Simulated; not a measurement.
# P2BO8, PBE: a self-consistent calculation at fixed positions

Program: an electronic-structure code (development build), plane waves with its own PAW datasets. The cell is a crystal's, with a point defect. It was generated, and needn't be a real material.

## Input

Lengths are in Å, energies in eV and positions fractional. Keys for the starting density, mixing and convergence are left out.

```yaml
crystal:
  lattice:
    - [-2.143376, 2.094658, 3.189418]
    - [4.258906, -0.035213, 0.004807]
    - [2.07295, 6.350995, -3.279091]
  atoms:
    - { symbol: P, position: [0.0137, 0.98191, 0.013012] }
    - { symbol: P, position: [0.468487, 0.980302, 0.523022] }
    - { symbol: B, position: [0.606821, 0.25371, 0.126593] }
    - { symbol: O, position: [0.321425, 0.282711, 0.068383] }
    - { symbol: O, position: [0.814235, 0.241402, 0.556924] }
    - { symbol: O, position: [0.198045, 0.072054, 0.514076] }
    - { symbol: O, position: [0.76124, 0.161368, 0.975664] }
    - { symbol: O, position: [0.074408, 0.005981, 0.797452] }
    - { symbol: O, position: [0.566318, 0.997878, 0.310428] }
    - { symbol: O, position: [0.372172, 0.593252, 0.630417] }
    - { symbol: O, position: [0.925539, 0.625675, 0.125223] }
kpoints:
  mp_grid: { grid: [5, 5, 3], shift: [0.5, 0.0, 0.5] }
magnetization:
  spin_polarized: false
scf:
  occupations: { method: fermi_dirac, width: 0.0248 }
  lower_state_search: "off"
hamiltonian:
  pseudopotentials: { kind: paw }
  xc: pbe
basis:
  ecutwfc: 420
```

## Result

- Free energy: -6198.9268 eV per cell, -563.5388 eV per atom (its zero depends on the PAW datasets)
- Energy extrapolated to zero smearing: -6198.9153 eV per cell
- Valence electrons: 61
- k-points at the start of the run: 38
- Spin: not polarised

Electrons near each atom are the smooth valence density's integral over a sphere (radii in Å: P 1.39, B 1.15, O 0.95). The spheres may overlap, only waves up to 11 Å⁻¹ are summed, and the values aren't ionic charges.

| Atom | Electrons |
|---|---|
| P 1 | 10.41 |
| P 2 | 10.97 |
| B 3 | 5.13 |
| O 4 | 6.19 |
| O 5 | 5.80 |
| O 6 | 5.86 |
| O 7 | 5.89 |
| O 8 | 5.61 |
| O 9 | 5.92 |
| O 10 | 5.75 |
| O 11 | 6.17 |

Long-wave Fourier components of the smooth valence density, as its integral over the cell times exp(-iG·r), in electrons:

| h k l | d, Å | Re | Im |
|---|---|---|---|
| 0 0 1 | 7.127 | 1.17 | -0.16 |
| 1 0 0 | 3.789 | 1.33 | -0.87 |
| 1 -1 0 | 3.657 | -1.85 | -1.26 |
| 0 1 1 | 3.616 | -2.89 | -1.35 |
| 0 0 2 | 3.564 | 12.5 | -12.2 |
| 0 1 0 | 3.553 | 12.6 | -10.7 |
| 1 -1 -1 | 3.547 | 10.9 | -12.0 |
| 1 0 1 | 3.495 | 11.4 | 9.27 |
| 1 0 -1 | 3.214 | 1.49 | -0.18 |
| 1 -1 1 | 3.023 | 0.20 | 0.71 |
| 0 1 2 | 2.974 | 1.42 | 0.79 |
| 0 1 -1 | 2.871 | -3.00 | -2.72 |
| 1 -1 -2 | 2.844 | 1.13 | 1.04 |
| 1 0 2 | 2.737 | -1.36 | 0.31 |

This state isn't known to be the ground state.
